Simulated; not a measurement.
# Ge4V4, a composed functional: a self-consistent calculation at fixed positions

Program: an electronic-structure code (development build), plane waves with its own PAW datasets. The cell is a known structure type with other elements put in, then strained and with its atoms displaced. It was generated, and needn't be a real material.

## Input

Lengths are in Å, energies in eV and positions fractional. Keys for the starting density, mixing and convergence are left out.

```yaml
crystal:
  lattice:
    - [6.45855, 0.0554, 0.090617]
    - [0.030334, 3.673411, -0.116857]
    - [0.068703, -0.16181, 5.06424]
  atoms:
    - { symbol: Ge, position: [0.043461, 0.283367, 0.637406] }
    - { symbol: Ge, position: [0.460171, 0.694215, 0.084297] }
    - { symbol: Ge, position: [0.557496, 0.266015, 0.878636] }
    - { symbol: Ge, position: [0.928554, 0.707927, 0.369897] }
    - { symbol: V, position: [0.170367, 0.237925, 0.129195] }
    - { symbol: V, position: [0.339349, 0.758391, 0.680979] }
    - { symbol: V, position: [0.675732, 0.26938, 0.37055] }
    - { symbol: V, position: [0.821924, 0.773453, 0.890392] }
kpoints:
  mp_grid: { grid: [2, 3, 2], shift: [0, 0, 0] }
magnetization:
  spin_polarized: false
scf:
  occupations: { method: fermi_dirac, width: 0.0142 }
hamiltonian:
  pseudopotentials: { kind: paw }
  xc: { preset: r2scan0, exx: 0.108 }
basis:
  ecutwfc: 500
```

## Result

The hybrid ran on the mesh above. Its free energy and density were then corrected to a 3×5×4 mesh, by adding the change that an r2SCAN run showed between the two meshes.

- Free energy: -28870.0272 eV per cell, -3608.7534 eV per atom (its zero depends on the PAW datasets)
- Valence electrons: 108
- k-points at the start of the run: 8
- Spin: not polarised

Electrons near each atom are the smooth valence density's integral over a sphere (radii in Å: Ge 1.40, V 1.40). The spheres may overlap, only waves up to 11 Å⁻¹ are summed, and the values aren't ionic charges.

| Atom | Electrons |
|---|---|
| Ge 1 | 13.45 |
| Ge 2 | 14.14 |
| Ge 3 | 14.09 |
| Ge 4 | 13.58 |
| V 5 | 12.10 |
| V 6 | 12.30 |
| V 7 | 12.22 |
| V 8 | 12.31 |

Long-wave Fourier components of the smooth valence density, as its integral over the cell times exp(-iG·r), in electrons:

| h k l | d, Å | Re | Im |
|---|---|---|---|
| 1 0 0 | 6.456 | -1.29 | 4.24 |
| 0 0 1 | 5.055 | 6.94 | 3.60 |
| 1 0 1 | 4.036 | -15.0 | -5.77 |
| 1 0 -1 | 3.926 | -22.4 | 0.61 |
| 0 1 0 | 3.667 | -8.40 | -0.71 |
| 2 0 0 | 3.228 | 12.1 | 1.23 |
| 1 1 0 | 3.214 | -0.26 | -2.55 |
| 1 -1 0 | 3.164 | 2.29 | 0.83 |
| 0 1 -1 | 3.063 | 1.02 | 0.76 |
| 0 1 1 | 2.882 | 2.01 | 6.17 |
| 1 -1 1 | 2.770 | 9.84 | -1.26 |
| 1 1 -1 | 2.765 | -4.58 | -1.94 |
| 2 0 1 | 2.756 | -3.21 | 1.97 |
| 2 0 -1 | 2.686 | 4.95 | -3.60 |

This state isn't known to be the ground state.
